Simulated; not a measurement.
# PSi, a composed functional: a self-consistent calculation at fixed positions

Program: an electronic-structure code (development build), plane waves with its own PAW datasets. The cell is a known structure type with other elements put in, then strained and with its atoms displaced. It was generated, and needn't be a real material.

## Input

Lengths are in Å, energies in eV and positions fractional. Keys for the starting density, mixing and convergence are left out.

```yaml
crystal:
  lattice:
    - [-0.002378, 2.630482, 2.673275]
    - [2.690493, -0.006047, 2.676944]
    - [2.684808, 2.628466, -0.000362]
  atoms:
    - { symbol: P, position: [0.435777, 0.449003, 0.5982] }
    - { symbol: Si, position: [0.038117, 0.939023, 0.981155] }
kpoints:
  mp_grid: { grid: [6, 6, 6], shift: [0.0, 0.5, 0.5] }
magnetization:
  spin_polarized: false
scf:
  occupations: { method: fermi_dirac, width: 0.0387 }
  lower_state_search: "off"
hamiltonian:
  pseudopotentials: { kind: paw }
  xc:
    exchange: { pbe: { weight: 1.0, kappa: 1.235, mu: 0.1428 } }
    correlation: { pbe: { weight: 1.0, beta: 0.0882 } }
basis:
  ecutwfc: 420
```

## Result

- Free energy: -1362.3816 eV per cell, -681.1908 eV per atom (its zero depends on the PAW datasets)
- Energy extrapolated to zero smearing: -1362.3797 eV per cell
- Valence electrons: 9
- k-points at the start of the run: 108
- Spin: not polarised

Electrons near each atom are the smooth valence density's integral over a sphere (radii in Å: P 1.39, Si 1.40). The spheres may overlap, only waves up to 11 Å⁻¹ are summed, and the values aren't ionic charges.

| Atom | Electrons |
|---|---|
| P 1 | 4.42 |
| Si 2 | 3.08 |

Long-wave Fourier components of the smooth valence density, as its integral over the cell times exp(-iG·r), in electrons:

| h k l | d, Å | Re | Im |
|---|---|---|---|
| 0 1 0 | 3.083 | -0.77 | -0.18 |
| 1 0 0 | 3.078 | -0.65 | -0.98 |
| 0 0 1 | 3.075 | -0.43 | 1.19 |
| 1 1 1 | 3.074 | -0.81 | 0.08 |
| 0 1 1 | 2.689 | 1.80 | -0.08 |
| 1 1 0 | 2.675 | 1.57 | 0.93 |
| 1 0 1 | 2.632 | 1.76 | -0.33 |
| 1 2 1 | 1.898 | 0.05 | 0.01 |
| 1 0 -1 | 1.895 | 0.00 | 0.11 |
| 1 -1 0 | 1.884 | 0.05 | 0.05 |
| 1 1 2 | 1.878 | 0.02 | -0.07 |
| 0 1 -1 | 1.878 | 0.01 | 0.06 |
| 2 1 1 | 1.875 | 0.03 | 0.05 |
| 0 2 1 | 1.620 | 0.07 | -0.24 |

This state isn't known to be the ground state.
